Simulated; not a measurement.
# TbCe7O16, PBE: a self-consistent calculation at fixed positions

Program: an electronic-structure code (development build), plane waves with its own PAW datasets. The cell is a crystal's, with a point defect. It was generated, and needn't be a real material.

## Input

Lengths are in Å, energies in eV and positions fractional. Keys for the starting density, mixing and convergence are left out.

```yaml
crystal:
  lattice:
    - [0.0, 5.45726552, 5.45726552]
    - [5.45726552, 0.0, 5.45726552]
    - [5.45726552, 5.45726552, 0.0]
  atoms:
    - { symbol: Tb, position: [0.0, 0.0, 0.0], spin: 6.0 }
    - { symbol: Ce, position: [0.0, 0.0, 0.5] }
    - { symbol: Ce, position: [0.0, 0.5, 0.0] }
    - { symbol: Ce, position: [0.0, 0.5, 0.5] }
    - { symbol: Ce, position: [0.5, 0.0, 0.0] }
    - { symbol: Ce, position: [0.5, 0.0, 0.5] }
    - { symbol: Ce, position: [0.5, 0.5, 0.0] }
    - { symbol: Ce, position: [0.5, 0.5, 0.5] }
    - { symbol: O, position: [0.1321221, 0.1321221, 0.1321221] }
    - { symbol: O, position: [0.1321221, 0.1321221, 0.603633699] }
    - { symbol: O, position: [0.1321221, 0.603633699, 0.1321221] }
    - { symbol: O, position: [0.125, 0.625, 0.625] }
    - { symbol: O, position: [0.603633699, 0.1321221, 0.1321221] }
    - { symbol: O, position: [0.625, 0.125, 0.625] }
    - { symbol: O, position: [0.625, 0.625, 0.125] }
    - { symbol: O, position: [0.625, 0.625, 0.625] }
    - { symbol: O, position: [0.375, 0.375, 0.375] }
    - { symbol: O, position: [0.375, 0.375, 0.875] }
    - { symbol: O, position: [0.375, 0.875, 0.375] }
    - { symbol: O, position: [0.396366301, 0.8678779, 0.8678779] }
    - { symbol: O, position: [0.875, 0.375, 0.375] }
    - { symbol: O, position: [0.8678779, 0.396366301, 0.8678779] }
    - { symbol: O, position: [0.8678779, 0.8678779, 0.396366301] }
    - { symbol: O, position: [0.8678779, 0.8678779, 0.8678779] }
kpoints:
  mp_grid: { grid: [3, 3, 3], shift: [0.0, 0.0, 0.0] }
magnetization:
  spin_polarized: true
scf:
  occupations: { method: fermi_dirac }
hamiltonian:
  pseudopotentials: { kind: paw }
  xc: pbe
basis:
  ecutwfc: 420
total_charge: -1
```

## Result

- Free energy: -65080.9151 eV per cell, -2711.7048 eV per atom (its zero depends on the PAW datasets)
- Energy extrapolated to zero smearing: -65080.8294 eV per cell
- Valence electrons: 200
- k-points at the start of the run: 14 (the crystal's symmetry wasn't imposed)
- Spin: collinear
- Total spin moment of the cell: about 6.0 μB

Electrons near each atom are the smooth valence density's integral over a sphere (radii in Å: Tb 1.40, Ce 1.40, O 0.95). The spheres may overlap, only waves up to 11 Å⁻¹ are summed, and the values aren't ionic charges. The spin moments are the program's own, from other spheres that don't overlap.

| Atom | Electrons | Spin moment, μB |
|---|---|---|
| Tb 1 | 16.62 | 5.89 |
| Ce 2 | 9.49 | 0.00 |
| Ce 3 | 9.49 | 0.00 |
| Ce 4 | 9.49 | 0.00 |
| Ce 5 | 9.49 | 0.00 |
| Ce 6 | 9.49 | 0.00 |
| Ce 7 | 9.49 | 0.00 |
| Ce 8 | 9.46 | 0.00 |
| O 9 | 5.69 | 0.01 |
| O 10 | 5.69 | 0.01 |
| O 11 | 5.69 | 0.01 |
| O 12 | 5.69 | 0.00 |
| O 13 | 5.69 | 0.01 |
| O 14 | 5.69 | 0.00 |
| O 15 | 5.69 | 0.00 |
| O 16 | 5.69 | 0.00 |
| O 17 | 5.69 | 0.00 |
| O 18 | 5.69 | 0.00 |
| O 19 | 5.69 | 0.00 |
| O 20 | 5.69 | 0.01 |
| O 21 | 5.69 | 0.00 |
| O 22 | 5.69 | 0.01 |
| O 23 | 5.69 | 0.01 |
| O 24 | 5.69 | 0.01 |

Long-wave Fourier components of the smooth valence density, as its integral over the cell times exp(-iG·r), in electrons:

| h k l | d, Å | Re | Im |
|---|---|---|---|
| 0 0 1 | 6.301 | 4.95 | 0.00 |
| 0 1 0 | 6.301 | 4.95 | 0.00 |
| 1 0 0 | 6.301 | 4.95 | 0.00 |
| 1 1 1 | 6.301 | 4.95 | 0.00 |
| 0 1 1 | 5.457 | 3.05 | 0.00 |
| 1 0 1 | 5.457 | 3.05 | 0.00 |
| 1 1 0 | 5.457 | 3.05 | 0.00 |
| 0 1 -1 | 3.859 | 7.43 | 0.00 |
| 1 0 -1 | 3.859 | 7.43 | 0.00 |
| 1 1 2 | 3.859 | 7.43 | 0.00 |
| 1 2 1 | 3.859 | 7.43 | 0.00 |
| 1 -1 0 | 3.859 | 7.43 | 0.00 |
| 2 1 1 | 3.859 | 7.43 | 0.00 |
| 0 1 2 | 3.291 | 6.67 | 0.00 |

This state isn't known to be the ground state. An open f shell has many self-consistent states, and a run often ends in a higher one.
